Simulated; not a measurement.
# CaPt3C2, PBEsol: a self-consistent calculation at fixed positions

Program: an electronic-structure code (development build), plane waves with its own PAW datasets. The cell is a known structure type with other elements put in, then strained and with its atoms displaced. It was generated, and needn't be a real material.

## Input

Lengths are in Å, energies in eV and positions fractional. Keys for the starting density, mixing and convergence are left out.

```yaml
crystal:
  lattice:
    - [5.425717, -0.041883, 0.019353]
    - [-2.749131, 4.527005, 0.083588]
    - [0.013307, 0.074051, 3.687556]
  atoms:
    - { symbol: Ca, position: [0.934614, 0.949951, 0.051899] }
    - { symbol: Pt, position: [0.516214, 0.012672, 0.533954] }
    - { symbol: Pt, position: [0.511764, 0.507649, 0.504824] }
    - { symbol: Pt, position: [0.994309, 0.495325, 0.44431] }
    - { symbol: C, position: [0.668231, 0.319222, 0.994966] }
    - { symbol: C, position: [0.293087, 0.621119, 0.970729] }
kpoints:
  mp_grid: { grid: [4, 4, 5], shift: [0.5, 0.0, 0.0] }
magnetization:
  spin_polarized: false
scf:
  occupations: { method: fermi_dirac, width: 0.012 }
  lower_state_search: "off"
hamiltonian:
  pseudopotentials: { kind: paw }
  xc: pbesol
basis:
  ecutwfc: 420
```

## Result

- Free energy: -39434.7715 eV per cell, -6572.4619 eV per atom (its zero depends on the PAW datasets)
- Energy extrapolated to zero smearing: -39434.7703 eV per cell
- Valence electrons: 72
- k-points at the start of the run: 40
- Spin: not polarised

Electrons near each atom are the smooth valence density's integral over a sphere (radii in Å: Ca 1.40, Pt 1.40, C 1.06). The spheres may overlap, only waves up to 11 Å⁻¹ are summed, and the values aren't ionic charges.

| Atom | Electrons |
|---|---|
| Ca 1 | 8.52 |
| Pt 2 | 17.16 |
| Pt 3 | 17.07 |
| Pt 4 | 17.17 |
| C 5 | 3.43 |
| C 6 | 3.39 |

Long-wave Fourier components of the smooth valence density, as its integral over the cell times exp(-iG·r), in electrons:

| h k l | d, Å | Re | Im |
|---|---|---|---|
| 1 -1 0 | 4.680 | -10.2 | 0.81 |
| 1 0 0 | 4.614 | -9.80 | 5.77 |
| 0 1 0 | 4.503 | -10.7 | 0.80 |
| 0 0 1 | 3.685 | -25.4 | -2.83 |
| 1 0 1 | 2.919 | 14.8 | -8.22 |
| 1 -1 -1 | 2.916 | 12.7 | 1.01 |
| 0 1 1 | 2.911 | 12.9 | 5.22 |
| 1 -1 1 | 2.875 | 12.1 | 0.43 |
| 1 0 -1 | 2.842 | 12.7 | 7.42 |
| 0 1 -1 | 2.796 | 11.7 | -1.73 |
| 2 -1 0 | 2.712 | -1.65 | 2.08 |
| 1 -2 0 | 2.645 | -1.17 | -3.00 |
| 1 1 0 | 2.609 | -2.30 | 4.30 |
| 2 -2 0 | 2.340 | 27.2 | 0.34 |

This state isn't known to be the ground state.
